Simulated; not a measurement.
# Si2Os2Nd, PBE +U: a self-consistent calculation at fixed positions

Program: an electronic-structure code (development build), plane waves with its own PAW datasets. The cell matches entry 1538246 of the Crystallography Open Database, at 1.026 times its volume per atom.

## Input

Lengths are in Å, energies in eV and positions fractional. Keys for the starting density, mixing and convergence are left out.

```yaml
crystal:
  lattice:
    - [-2.0998764, 2.0998764, 4.98220704]
    - [2.0998764, -2.0998764, 4.98220704]
    - [2.0998764, 2.0998764, -4.98220704]
  atoms:
    - { symbol: Si, position: [0.375, 0.375, 0.0], spin: 0.0 }
    - { symbol: Si, position: [0.625, 0.625, 0.0], spin: 0.0 }
    - { symbol: Os, position: [0.75, 0.25, 0.5], spin: 2.0 }
    - { symbol: Os, position: [0.25, 0.75, 0.5], spin: 2.0 }
    - { symbol: Nd, position: [0.0, 0.0, 0.0], spin: 3.0 }
kpoints:
  mp_grid: { grid: [5, 5, 6], shift: [0.0, 0.0, 0.0] }
magnetization:
  spin_polarized: true
scf:
  occupations: { method: fermi_dirac }
hamiltonian:
  pseudopotentials: { kind: paw }
  xc: pbe
  hubbard:
    projectors: atomic
    sites:
      - { species: Nd, l: f, u_eff: 4.72 }
      - { species: Os, l: d, u_eff: 3.46 }
basis:
  ecutwfc: 420
```

## Result

- Free energy: -31369.4026 eV per cell, -6273.8805 eV per atom (its zero depends on the PAW datasets)
- Energy extrapolated to zero smearing: -31369.3660 eV per cell
- Valence electrons: 54
- k-points at the start of the run: 76 (the crystal's symmetry wasn't imposed)
- Spin: collinear
- Total spin moment of the cell: about 3.1 μB

Electrons near each atom are the smooth valence density's integral over a sphere (radii in Å: Si 1.40, Os 1.40, Nd 1.40). The spheres may overlap, only waves up to 11 Å⁻¹ are summed, and the values aren't ionic charges. The spin moments are the program's own, from other spheres that don't overlap.

| Atom | Electrons | Spin moment, μB |
|---|---|---|
| Si 1 | 3.91 | 0.00 |
| Si 2 | 3.91 | 0.00 |
| Os 3 | 15.11 | -0.02 |
| Os 4 | 15.11 | -0.02 |
| Nd 5 | 11.44 | 3.03 |

Long-wave Fourier components of the smooth valence density, as its integral over the cell times exp(-iG·r), in electrons:

| h k l | d, Å | Re | Im |
|---|---|---|---|
| 1 1 -1 | 4.982 | -15.8 | 0.00 |
| 0 1 0 | 3.870 | 5.87 | 0.00 |
| 0 1 -1 | 3.870 | 5.87 | 0.00 |
| 1 0 0 | 3.870 | 5.87 | 0.00 |
| 1 0 -1 | 3.870 | 5.87 | 0.00 |
| 0 0 1 | 2.970 | -9.66 | 0.00 |
| 1 -1 0 | 2.970 | -9.66 | 0.00 |
| 1 2 -2 | 2.605 | 6.22 | 0.00 |
| 1 2 -1 | 2.605 | 6.22 | 0.00 |
| 2 1 -2 | 2.605 | 6.22 | 0.00 |
| 2 1 -1 | 2.605 | 6.22 | 0.00 |
| 0 2 -1 | 2.551 | 20.2 | 0.00 |
| 1 1 0 | 2.551 | 20.2 | 0.00 |
| 1 1 -2 | 2.551 | 20.2 | 0.00 |

This state isn't known to be the ground state. An open f shell has many self-consistent states, and a run often ends in a higher one.
